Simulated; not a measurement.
# Se2Ga, r2SCAN: a self-consistent calculation at fixed positions

Program: an electronic-structure code (development build), plane waves with its own PAW datasets. The system is an isolated atom, molecule or cluster in a periodic box.

## Input

Lengths are in Å, energies in eV and positions fractional. Keys for the starting density, mixing and convergence are left out.

```yaml
crystal:
  lattice:
    - [13.597361, 0.0, 0.0]
    - [0.0, 13.597361, 0.0]
    - [0.0, 0.0, 13.597361]
  atoms:
    - { symbol: Se, position: [0.638752087, 0.5, 0.403392873] }
    - { symbol: Se, position: [0.361247913, 0.5, 0.403392873] }
    - { symbol: Ga, position: [0.5, 0.5, 0.5] }
kpoints:
  mp_grid: { grid: [1, 1, 1], shift: [0.0, 0.0, 0.0] }
magnetization:
  spin_polarized: true
scf:
  occupations: { method: cold, width: 0.013 }
hamiltonian:
  pseudopotentials: { kind: paw }
  xc: r2scan
basis:
  ecutwfc: 500
```

## Result

- Free energy: -14744.2235 eV per cell, -4914.7412 eV per atom (its zero depends on the PAW datasets)
- Energy extrapolated to zero smearing: -14744.2235 eV per cell
- Valence electrons: 45
- k-points at the start of the run: 1
- Spin: collinear
- Total spin moment of the cell: about 1.0 μB

Electrons near each atom are the smooth valence density's integral over a sphere (radii in Å: Se 1.40, Ga 1.40). The spheres may overlap, only waves up to 11 Å⁻¹ are summed, and the values aren't ionic charges. The spin moments are the program's own, from other spheres that don't overlap.

| Atom | Electrons | Spin moment, μB |
|---|---|---|
| Se 1 | 14.79 | 0.30 |
| Se 2 | 14.79 | 0.30 |
| Ga 3 | 11.93 | -0.07 |

Long-wave Fourier components of the smooth valence density, as its integral over the cell times exp(-iG·r), in electrons:

| h k l | d, Å | Re | Im |
|---|---|---|---|
| 0 0 1 | 13.597 | -38.4 | -18.0 |
| 0 1 0 | 13.597 | -43.9 | 0.00 |
| 1 0 0 | 13.597 | -32.8 | 0.00 |
| 0 1 1 | 9.615 | 37.5 | 17.6 |
| 0 1 -1 | 9.615 | 37.5 | -17.6 |
| 1 0 1 | 9.615 | 28.5 | 11.4 |
| 1 0 -1 | 9.615 | 28.5 | -11.4 |
| 1 1 0 | 9.615 | 32.0 | 0.00 |
| 1 -1 0 | 9.615 | 32.0 | 0.00 |
| 1 1 1 | 7.850 | -27.9 | -11.1 |
| 1 1 -1 | 7.850 | -27.9 | 11.1 |
| 1 -1 1 | 7.850 | -27.9 | -11.1 |
| 1 -1 -1 | 7.850 | -27.9 | 11.1 |
| 0 0 2 | 6.799 | 22.1 | 27.8 |

This state isn't known to be the ground state.
